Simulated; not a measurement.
# Y4Pd4P2, r2SCAN: a self-consistent calculation at fixed positions

Program: an electronic-structure code (development build), plane waves with its own PAW datasets. The cell is a known structure type with other elements put in, then strained and with its atoms displaced. It was generated, and needn't be a real material.

## Input

Lengths are in Å, energies in eV and positions fractional. Keys for the starting density, mixing and convergence are left out.

```yaml
crystal:
  lattice:
    - [7.580205, 0.017432, 0.244384]
    - [0.017432, 7.449508, 0.002701]
    - [0.116334, 0.001286, 3.542184]
  atoms:
    - { symbol: "Y", position: [0.171634, 0.681089, 0.496003] }
    - { symbol: "Y", position: [0.330116, 0.174858, 0.49073] }
    - { symbol: "Y", position: [0.821968, 0.326734, 0.497204] }
    - { symbol: "Y", position: [0.673225, 0.830338, 0.527749] }
    - { symbol: Pd, position: [0.370245, 0.867401, 0.000873] }
    - { symbol: Pd, position: [0.134555, 0.383753, 0.017023] }
    - { symbol: Pd, position: [0.629811, 0.127214, 0.008617] }
    - { symbol: Pd, position: [0.868193, 0.628788, 0.007943] }
    - { symbol: P, position: [0.997195, 0.005655, 0.006169] }
    - { symbol: P, position: [0.495264, 0.492649, 0.999001] }
kpoints:
  mp_grid: { grid: [3, 3, 5], shift: [0.0, 0.5, 0.5] }
magnetization:
  spin_polarized: false
scf:
  occupations: { method: fermi_dirac }
  lower_state_search: "off"
hamiltonian:
  pseudopotentials: { kind: paw }
  xc: r2scan
basis:
  ecutwfc: 500
```

## Result

- Free energy: -44908.6006 eV per cell, -4490.8601 eV per atom (its zero depends on the PAW datasets)
- Energy extrapolated to zero smearing: -44908.5039 eV per cell
- Valence electrons: 126
- k-points at the start of the run: 23
- Spin: not polarised

Electrons near each atom are the smooth valence density's integral over a sphere (radii in Å: Y 1.40, Pd 1.40, P 1.39). The spheres may overlap, only waves up to 11 Å⁻¹ are summed, and the values aren't ionic charges.

| Atom | Electrons |
|---|---|
| Y 1 | 8.97 |
| Y 2 | 8.93 |
| Y 3 | 8.93 |
| Y 4 | 8.96 |
| Pd 5 | 17.53 |
| Pd 6 | 17.50 |
| Pd 7 | 17.54 |
| Pd 8 | 17.51 |
| P 9 | 4.25 |
| P 10 | 4.27 |

Long-wave Fourier components of the smooth valence density, as its integral over the cell times exp(-iG·r), in electrons:

| h k l | d, Å | Re | Im |
|---|---|---|---|
| 1 0 0 | 7.568 | -0.87 | 0.03 |
| 0 1 0 | 7.449 | -0.56 | 1.04 |
| 1 1 0 | 5.321 | -28.5 | 2.14 |
| 1 -1 0 | 5.297 | -30.0 | 0.01 |
| 2 0 0 | 3.784 | -13.9 | 0.15 |
| 0 2 0 | 3.725 | -10.6 | 0.57 |
| 0 0 1 | 3.537 | 32.5 | -2.48 |
| 2 1 0 | 3.380 | -18.0 | 0.29 |
| 2 -1 0 | 3.368 | 19.6 | -0.03 |
| 1 2 0 | 3.348 | 21.7 | -0.86 |
| 1 -2 0 | 3.336 | -18.8 | 0.28 |
| 1 0 1 | 3.287 | -1.58 | -1.55 |
| 0 1 1 | 3.196 | -2.99 | 2.13 |
| 0 1 -1 | 3.194 | 0.95 | -0.33 |

This state isn't known to be the ground state.
